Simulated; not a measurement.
# CsHgBr3, PBEsol: a self-consistent calculation at fixed positions

Program: an electronic-structure code (development build), plane waves with its own PAW datasets. The cell is a known structure type with other elements put in, at an estimated volume. It was generated, and needn't be a real material.

## Input

Lengths are in Å, energies in eV and positions fractional. Keys for the starting density, mixing and convergence are left out.

```yaml
crystal:
  lattice:
    - [5.547502, 0.0, 0.0]
    - [0.0, 5.547502, 0.0]
    - [0.0, 0.0, 5.547502]
  atoms:
    - { symbol: Cs, position: [0.0, 0.0, 0.0] }
    - { symbol: Hg, position: [0.5, 0.5, 0.5] }
    - { symbol: Br, position: [0.0, 0.5, 0.5] }
    - { symbol: Br, position: [0.5, 0.0, 0.5] }
    - { symbol: Br, position: [0.5, 0.5, 0.0] }
kpoints:
  mp_grid: { grid: [3, 3, 3], shift: [0.5, 0.5, 0.5] }
magnetization:
  spin_polarized: false
scf:
  occupations: { method: fermi_dirac }
  lower_state_search: "off"
hamiltonian:
  pseudopotentials: { kind: paw }
  xc: pbesol
basis:
  ecutwfc: 420
```

## Result

- Free energy: -27468.2435 eV per cell, -5493.6487 eV per atom (its zero depends on the PAW datasets)
- Energy extrapolated to zero smearing: -27468.2276 eV per cell
- Valence electrons: 50
- k-points at the start of the run: 4
- Spin: not polarised

Electrons near each atom are the smooth valence density's integral over a sphere (radii in Å: Cs 1.40, Hg 1.40, Br 1.40). The spheres may overlap, only waves up to 11 Å⁻¹ are summed, and the values aren't ionic charges.

| Atom | Electrons |
|---|---|
| Cs 1 | 6.67 |
| Hg 2 | 18.47 |
| Br 3 | 6.05 |
| Br 4 | 6.05 |
| Br 5 | 6.05 |

Long-wave Fourier components of the smooth valence density, as its integral over the cell times exp(-iG·r), in electrons:

| h k l | d, Å | Re | Im |
|---|---|---|---|
| 0 0 1 | 5.548 | -16.3 | 0.00 |
| 0 1 0 | 5.548 | -16.3 | 0.00 |
| 1 0 0 | 5.548 | -16.3 | 0.00 |
| 0 1 1 | 3.923 | 15.2 | 0.00 |
| 0 1 -1 | 3.923 | 15.2 | 0.00 |
| 1 0 1 | 3.923 | 15.2 | 0.00 |
| 1 0 -1 | 3.923 | 15.2 | 0.00 |
| 1 1 0 | 3.923 | 15.2 | 0.00 |
| 1 -1 0 | 3.923 | 15.2 | 0.00 |
| 1 1 1 | 3.203 | -0.13 | 0.00 |
| 1 1 -1 | 3.203 | -0.13 | 0.00 |
| 1 -1 1 | 3.203 | -0.13 | 0.00 |
| 1 -1 -1 | 3.203 | -0.13 | 0.00 |
| 0 0 2 | 2.774 | 21.4 | 0.00 |

This state isn't known to be the ground state.
